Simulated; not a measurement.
# PSr3O, PBE: a self-consistent calculation at fixed positions

Program: an electronic-structure code (development build), plane waves with its own PAW datasets. The cell is a known structure type with other elements put in, then strained and with its atoms displaced. It was generated, and needn't be a real material.

## Input

Lengths are in Å, energies in eV and positions fractional. Keys for the starting density, mixing and convergence are left out.

```yaml
crystal:
  lattice:
    - [5.168271, 0.013984, -0.073118]
    - [0.013984, 5.037081, 0.043173]
    - [-0.073118, 0.043173, 5.037757]
  atoms:
    - { symbol: P, position: [0.494498, 0.524734, 0.513827] }
    - { symbol: Sr, position: [0.507167, 0.012365, 0.988739] }
    - { symbol: Sr, position: [0.014845, 0.490887, 0.064474] }
    - { symbol: Sr, position: [0.973856, 0.973125, 0.481447] }
    - { symbol: O, position: [0.007473, 0.022674, 0.01319] }
kpoints:
  mp_grid: { grid: [4, 4, 4], shift: [0.0, 0.0, 0.0] }
magnetization:
  spin_polarized: false
scf:
  occupations: { method: fermi_dirac }
  lower_state_search: "off"
hamiltonian:
  pseudopotentials: { kind: paw }
  xc: pbe
basis:
  ecutwfc: 420
```

## Result

- Free energy: -11959.9708 eV per cell, -2391.9942 eV per atom (its zero depends on the PAW datasets)
- Energy extrapolated to zero smearing: -11959.9329 eV per cell
- Valence electrons: 41
- k-points at the start of the run: 36
- Spin: not polarised

Electrons near each atom are the smooth valence density's integral over a sphere (radii in Å: P 1.39, Sr 1.40, O 0.95). The spheres may overlap, only waves up to 11 Å⁻¹ are summed, and the values aren't ionic charges.

| Atom | Electrons |
|---|---|
| P 1 | 4.17 |
| Sr 2 | 8.07 |
| Sr 3 | 8.12 |
| Sr 4 | 8.12 |
| O 5 | 5.65 |

Long-wave Fourier components of the smooth valence density, as its integral over the cell times exp(-iG·r), in electrons:

| h k l | d, Å | Re | Im |
|---|---|---|---|
| 1 0 0 | 5.167 | 8.95 | 0.45 |
| 0 1 0 | 5.037 | 8.87 | 0.02 |
| 0 0 1 | 5.036 | 8.44 | -3.31 |
| 1 0 -1 | 3.659 | 1.76 | 2.62 |
| 1 1 0 | 3.617 | 1.62 | 1.44 |
| 1 -1 0 | 3.596 | 1.99 | 1.60 |
| 0 1 1 | 3.592 | 2.35 | -1.46 |
| 1 0 1 | 3.555 | 1.49 | -5.10 |
| 0 1 -1 | 3.531 | 2.46 | -4.02 |
| 1 -1 -1 | 2.972 | -10.6 | -0.06 |
| 1 1 -1 | 2.949 | -10.2 | -2.15 |
| 1 1 1 | 2.927 | -9.77 | -0.70 |
| 1 -1 1 | 2.883 | -9.54 | 1.27 |
| 2 0 0 | 2.583 | 16.4 | -0.12 |

This state isn't known to be the ground state.
